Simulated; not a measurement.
# ThFe3, r2SCAN: a self-consistent calculation at fixed positions

Program: an electronic-structure code (development build), plane waves with its own PAW datasets. The cell is a known structure type with other elements put in, at an estimated volume. It was generated, and needn't be a real material.

## Input

Lengths are in Å, energies in eV and positions fractional. Keys for the starting density, mixing and convergence are left out.

```yaml
crystal:
  lattice:
    - [4.022561, 0.0, 0.0]
    - [0.0, 4.022561, 0.0]
    - [0.0, 0.0, 4.022561]
  atoms:
    - { symbol: Th, position: [0.0, 0.0, 0.0] }
    - { symbol: Fe, position: [0.0, 0.5, 0.5] }
    - { symbol: Fe, position: [0.5, 0.0, 0.5] }
    - { symbol: Fe, position: [0.5, 0.5, 0.0] }
kpoints:
  mp_grid: { grid: [5, 5, 5], shift: [0.0, 0.0, 0.0] }
magnetization:
  spin_polarized: false
scf:
  occupations: { method: fermi_dirac }
  lower_state_search: "off"
hamiltonian:
  pseudopotentials: { kind: paw }
  xc: r2scan
basis:
  ecutwfc: 500
```

## Result

- Free energy: -26698.1540 eV per cell, -6674.5385 eV per atom (its zero depends on the PAW datasets)
- Energy extrapolated to zero smearing: -26697.9987 eV per cell
- Valence electrons: 60
- k-points at the start of the run: 10
- Spin: not polarised

Electrons near each atom are the smooth valence density's integral over a sphere (radii in Å: Th 1.40, Fe 1.40). The spheres may overlap, only waves up to 11 Å⁻¹ are summed, and the values aren't ionic charges.

| Atom | Electrons |
|---|---|
| Th 1 | 8.82 |
| Fe 2 | 15.64 |
| Fe 3 | 15.64 |
| Fe 4 | 15.64 |

Long-wave Fourier components of the smooth valence density, as the integral over the cell of the density times exp(-iG·r), in electrons:

| h k l | d, Å | Re | Im |
|---|---|---|---|
| 0 0 1 | 4.023 | -6.93 | 0.00 |
| 0 1 0 | 4.023 | -6.93 | 0.00 |
| 1 0 0 | 4.023 | -6.93 | 0.00 |
| 0 1 1 | 2.844 | -7.68 | 0.00 |
| 0 1 -1 | 2.844 | -7.68 | 0.00 |
| 1 0 1 | 2.844 | -7.68 | 0.00 |
| 1 0 -1 | 2.844 | -7.68 | 0.00 |
| 1 1 0 | 2.844 | -7.68 | 0.00 |
| 1 -1 0 | 2.844 | -7.68 | 0.00 |
| 1 1 1 | 2.322 | 30.6 | 0.00 |
| 1 1 -1 | 2.322 | 30.6 | 0.00 |
| 1 -1 1 | 2.322 | 30.6 | 0.00 |
| 1 -1 -1 | 2.322 | 30.6 | 0.00 |
| 0 0 2 | 2.011 | 26.3 | 0.00 |

This state isn't known to be the ground state. Spin polarisation was switched off, and a magnetic state may lie much lower.
